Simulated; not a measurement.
# Rb, PBE: a self-consistent calculation at fixed positions

Program: an electronic-structure code (development build), plane waves with its own PAW datasets. The cell is a known structure type with other elements put in, at an estimated volume. It was generated, and needn't be a real material.

## Input

Lengths are in Å, energies in eV and positions fractional. Keys for the starting density, mixing and convergence are left out.

```yaml
crystal:
  lattice:
    - [0.0, 3.276638, 3.276638]
    - [3.276638, 0.0, 3.276638]
    - [3.276638, 3.276638, 0.0]
  atoms:
    - { symbol: Rb, position: [0.0, 0.0, 0.0] }
kpoints:
  mp_grid: { grid: [5, 5, 5], shift: [0.0, 0.0, 0.0] }
magnetization:
  spin_polarized: false
scf:
  occupations: { method: fermi_dirac }
  lower_state_search: "off"
hamiltonian:
  pseudopotentials: { kind: paw }
  xc: pbe
basis:
  ecutwfc: 420
```

## Result

- Free energy: -3267.3277 eV per cell, -3267.3277 eV per atom (its zero depends on the PAW datasets)
- Energy extrapolated to zero smearing: -3267.3215 eV per cell
- Valence electrons: 9
- k-points at the start of the run: 10
- Spin: not polarised

Electrons near each atom are the smooth valence density's integral over a sphere (radii in Å: Rb 1.40). The spheres may overlap, only waves up to 11 Å⁻¹ are summed, and the values aren't ionic charges.

| Atom | Electrons |
|---|---|
| Rb 1 | 7.44 |

Long-wave Fourier components of the smooth valence density, as its integral over the cell times exp(-iG·r), in electrons:

| h k l | d, Å | Re | Im |
|---|---|---|---|
| 0 0 1 | 3.784 | 5.26 | 0.00 |
| 0 1 0 | 3.784 | 5.26 | 0.00 |
| 1 0 0 | 3.784 | 5.26 | 0.00 |
| 1 1 1 | 3.784 | 5.26 | 0.00 |
| 0 1 1 | 3.277 | 4.62 | 0.00 |
| 1 0 1 | 3.277 | 4.62 | 0.00 |
| 1 1 0 | 3.277 | 4.62 | 0.00 |
| 0 1 -1 | 2.317 | 2.72 | 0.00 |
| 1 0 -1 | 2.317 | 2.72 | 0.00 |
| 1 1 2 | 2.317 | 2.72 | 0.00 |
| 1 2 1 | 2.317 | 2.72 | 0.00 |
| 1 -1 0 | 2.317 | 2.72 | 0.00 |
| 2 1 1 | 2.317 | 2.72 | 0.00 |
| 0 1 2 | 1.976 | 1.78 | 0.00 |

This state isn't known to be the ground state.
